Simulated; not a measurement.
# Al2O4H2, a composed functional: a self-consistent calculation at fixed positions

Program: an electronic-structure code (development build), plane waves with its own PAW datasets. The cell is strained, with displaced atoms. It was generated, and needn't be a real material.

## Input

Lengths are in Å, energies in eV and positions fractional. Keys for the starting density, mixing and convergence are left out.

```yaml
crystal:
  lattice:
    - [4.552741, 0.007098, -0.128837]
    - [0.006363, 4.091361, 0.053164]
    - [-0.077426, 0.035643, 2.850598]
  atoms:
    - { symbol: Al, position: [0.000858, 0.278989, 0.997218] }
    - { symbol: Al, position: [0.49806, 0.738318, 0.495808] }
    - { symbol: O, position: [0.336215, 0.481869, 0.016803] }
    - { symbol: O, position: [0.839412, 0.500839, 0.504449] }
    - { symbol: O, position: [0.649287, 0.998983, 0.001982] }
    - { symbol: O, position: [0.140109, 0.015378, 0.492129] }
    - { symbol: H, position: [0.524051, 0.20765, 0.991105] }
    - { symbol: H, position: [0.015287, 0.793505, 0.484595] }
kpoints:
  mp_grid: { grid: [3, 3, 5], shift: [0, 0, 0] }
magnetization:
  spin_polarized: false
scf:
  occupations: { method: cold, width: 0.1041 }
hamiltonian:
  pseudopotentials: { kind: paw }
  xc:
    exchange: pbe
    correlation: pbe
    exx: { coeff: 0.177, omega: 0.245 }
basis:
  ecutwfc: 420
```

## Result

The hybrid ran on the mesh above. Its free energy and density were then corrected to a 4×5×6 mesh, by adding the change that a PBE run showed between the two meshes.

- Free energy: -3384.2782 eV per cell, -423.0348 eV per atom (its zero depends on the PAW datasets)
- Valence electrons: 32
- k-points at the start of the run: 23
- Spin: not polarised

Electrons near each atom are the smooth valence density's integral over a sphere (radii in Å: Al 1.40, O 0.95, H 0.66). The spheres may overlap, only waves up to 11 Å⁻¹ are summed, and the values aren't ionic charges.

| Atom | Electrons |
|---|---|
| Al 1 | 4.56 |
| Al 2 | 3.88 |
| O 3 | 5.97 |
| O 4 | 5.98 |
| O 5 | 6.03 |
| O 6 | 6.01 |
| H 7 | 1.01 |
| H 8 | 0.90 |

Long-wave Fourier components of the smooth valence density, as its integral over the cell times exp(-iG·r), in electrons:

| h k l | d, Å | Re | Im |
|---|---|---|---|
| 1 0 0 | 4.548 | 0.36 | 0.14 |
| 0 1 0 | 4.090 | -0.03 | -1.04 |
| 1 1 0 | 3.047 | -0.66 | 0.21 |
| 1 -1 0 | 3.035 | 0.75 | 0.21 |
| 0 0 1 | 2.847 | -0.01 | -0.64 |
| 1 0 -1 | 2.475 | -8.96 | -0.61 |
| 0 1 1 | 2.365 | 0.05 | -0.97 |
| 1 0 1 | 2.355 | -9.75 | -0.32 |
| 0 1 -1 | 2.309 | 0.07 | -0.97 |
| 2 0 0 | 2.274 | -4.22 | -0.73 |
| 1 -1 -1 | 2.137 | -1.03 | 11.1 |
| 1 1 -1 | 2.099 | -1.16 | 11.5 |
| 1 1 1 | 2.062 | -0.54 | 10.7 |
| 0 2 0 | 2.045 | 12.2 | 0.12 |

This state isn't known to be the ground state.
